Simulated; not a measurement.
# Ge4Ba4Pt4, r2SCAN with spin-orbit coupling: a self-consistent calculation at fixed positions

Program: an electronic-structure code (development build), plane waves with its own PAW datasets. The cell matches entry 1527354 of the Crystallography Open Database, at 1.034 times its volume per atom.

## Input

Lengths are in Å, energies in eV and positions fractional. Keys for the starting density, mixing and convergence are left out.

```yaml
crystal:
  lattice:
    - [6.821767, 0.0, 0.0]
    - [0.0, 6.821767, 0.0]
    - [0.0, 0.0, 6.821767]
  atoms:
    - { symbol: Ge, position: [0.844, 0.844, 0.844] }
    - { symbol: Ge, position: [0.656, 0.156, 0.344] }
    - { symbol: Ge, position: [0.344, 0.656, 0.156] }
    - { symbol: Ge, position: [0.156, 0.344, 0.656] }
    - { symbol: Ba, position: [0.138, 0.138, 0.138] }
    - { symbol: Ba, position: [0.362, 0.862, 0.638] }
    - { symbol: Ba, position: [0.638, 0.362, 0.862] }
    - { symbol: Ba, position: [0.862, 0.638, 0.362] }
    - { symbol: Pt, position: [0.41, 0.41, 0.41] }
    - { symbol: Pt, position: [0.09, 0.59, 0.91] }
    - { symbol: Pt, position: [0.91, 0.09, 0.59] }
    - { symbol: Pt, position: [0.59, 0.91, 0.09] }
kpoints:
  mp_grid: { grid: [3, 3, 3], shift: [0.5, 0.5, 0.5] }
magnetization:
  noncollinear: true
  spin_orbit: true
scf:
  occupations: { method: fermi_dirac }
hamiltonian:
  pseudopotentials: { kind: paw_fr }
  xc: r2scan
basis:
  ecutwfc: 500
```

## Result

- Free energy: -91064.6238 eV per cell, -7588.7186 eV per atom (its zero depends on the PAW datasets)
- Energy extrapolated to zero smearing: -91064.5808 eV per cell
- Valence electrons: 168
- k-points at the start of the run: 4
- Spin: spinor wavefunctions, with every site's spin moment under 0.01 μB

Electrons near each atom are the smooth valence density's integral over a sphere (radii in Å: Ge 1.40, Ba 1.40, Pt 1.40). The spheres may overlap, only waves up to 11 Å⁻¹ are summed, and the values aren't ionic charges.

| Atom | Electrons |
|---|---|
| Ge 1 | 13.17 |
| Ge 2 | 13.17 |
| Ge 3 | 13.17 |
| Ge 4 | 13.17 |
| Ba 5 | 7.37 |
| Ba 6 | 7.37 |
| Ba 7 | 7.37 |
| Ba 8 | 7.37 |
| Pt 9 | 17.12 |
| Pt 10 | 17.12 |
| Pt 11 | 17.12 |
| Pt 12 | 17.12 |

Long-wave Fourier components of the smooth valence density, as its integral over the cell times exp(-iG·r), in electrons:

| h k l | d, Å | Re | Im |
|---|---|---|---|
| 0 1 1 | 4.824 | 0.00 | 36.5 |
| 0 1 -1 | 4.824 | 0.00 | 36.5 |
| 1 0 1 | 4.824 | 0.00 | 36.5 |
| 1 0 -1 | 4.824 | 0.00 | -36.5 |
| 1 1 0 | 4.824 | 0.00 | 36.5 |
| 1 -1 0 | 4.824 | 0.00 | 36.5 |
| 1 1 1 | 3.938 | -19.0 | -8.15 |
| 1 1 -1 | 3.938 | -19.0 | 8.15 |
| 1 -1 1 | 3.938 | -19.0 | 8.15 |
| 1 -1 -1 | 3.938 | -19.0 | -8.15 |
| 0 0 2 | 3.411 | 2.20 | 0.00 |
| 0 2 0 | 3.411 | 2.20 | 0.00 |
| 2 0 0 | 3.411 | 2.20 | 0.00 |
| 0 1 2 | 3.051 | 0.00 | -22.7 |

This state isn't known to be the ground state.
